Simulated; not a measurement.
# Zn2P2Ca, PBE: a self-consistent calculation at fixed positions

Program: an electronic-structure code (development build), plane waves with its own PAW datasets. The cell matches entry 7221217 of the Crystallography Open Database, at 0.982 times its volume per atom.

## Input

Lengths are in Å, energies in eV and positions fractional. Keys for the starting density, mixing and convergence are left out.

```yaml
crystal:
  lattice:
    - [2.006462, 3.475294, 0.0]
    - [-2.006462, 3.475294, 0.0]
    - [0.0, 0.0, 6.793549]
  atoms:
    - { symbol: Zn, position: [0.3333, 0.3334, 0.6318] }
    - { symbol: Zn, position: [0.6667, 0.6666, 0.3682] }
    - { symbol: P, position: [0.3333, 0.3334, 0.2606] }
    - { symbol: P, position: [0.6667, 0.6666, 0.7394] }
    - { symbol: Ca, position: [0.0, 0.0, 0.0] }
kpoints:
  mp_grid: { grid: [5, 5, 3], shift: [0.0, 0.0, 0.5] }
magnetization:
  spin_polarized: false
scf:
  occupations: { method: fermi_dirac }
  lower_state_search: "off"
hamiltonian:
  pseudopotentials: { kind: paw }
  xc: pbe
basis:
  ecutwfc: 420
```

## Result

- Free energy: -9969.8345 eV per cell, -1993.9669 eV per atom (its zero depends on the PAW datasets)
- Energy extrapolated to zero smearing: -9969.8341 eV per cell
- Valence electrons: 44
- k-points at the start of the run: 24
- Spin: not polarised

Electrons near each atom are the smooth valence density's integral over a sphere (radii in Å: Zn 1.40, P 1.39, Ca 1.40). The spheres may overlap, only waves up to 11 Å⁻¹ are summed, and the values aren't ionic charges.

| Atom | Electrons |
|---|---|
| Zn 1 | 11.34 |
| Zn 2 | 11.34 |
| P 3 | 4.68 |
| P 4 | 4.68 |
| Ca 5 | 8.47 |

Long-wave Fourier components of the smooth valence density, as its integral over the cell times exp(-iG·r), in electrons:

| h k l | d, Å | Re | Im |
|---|---|---|---|
| 0 0 1 | 6.793 | -6.82 | 0.00 |
| 0 1 0 | 3.475 | -5.22 | 0.00 |
| 1 1 0 | 3.475 | -5.21 | 0.00 |
| 1 0 0 | 3.475 | -5.21 | 0.00 |
| 0 1 1 | 3.094 | 19.2 | 0.00 |
| 0 1 -1 | 3.094 | 4.12 | 0.00 |
| 1 0 1 | 3.094 | 19.2 | 0.00 |
| 1 0 -1 | 3.094 | 4.11 | 0.00 |
| 1 1 1 | 3.094 | 4.11 | 0.00 |
| 1 1 -1 | 3.094 | 19.2 | 0.00 |
| 0 1 2 | 2.429 | -6.34 | 0.00 |
| 0 1 -2 | 2.429 | 18.8 | 0.00 |
| 1 0 2 | 2.429 | -6.35 | 0.00 |
| 1 0 -2 | 2.429 | 18.8 | 0.00 |

This state isn't known to be the ground state.
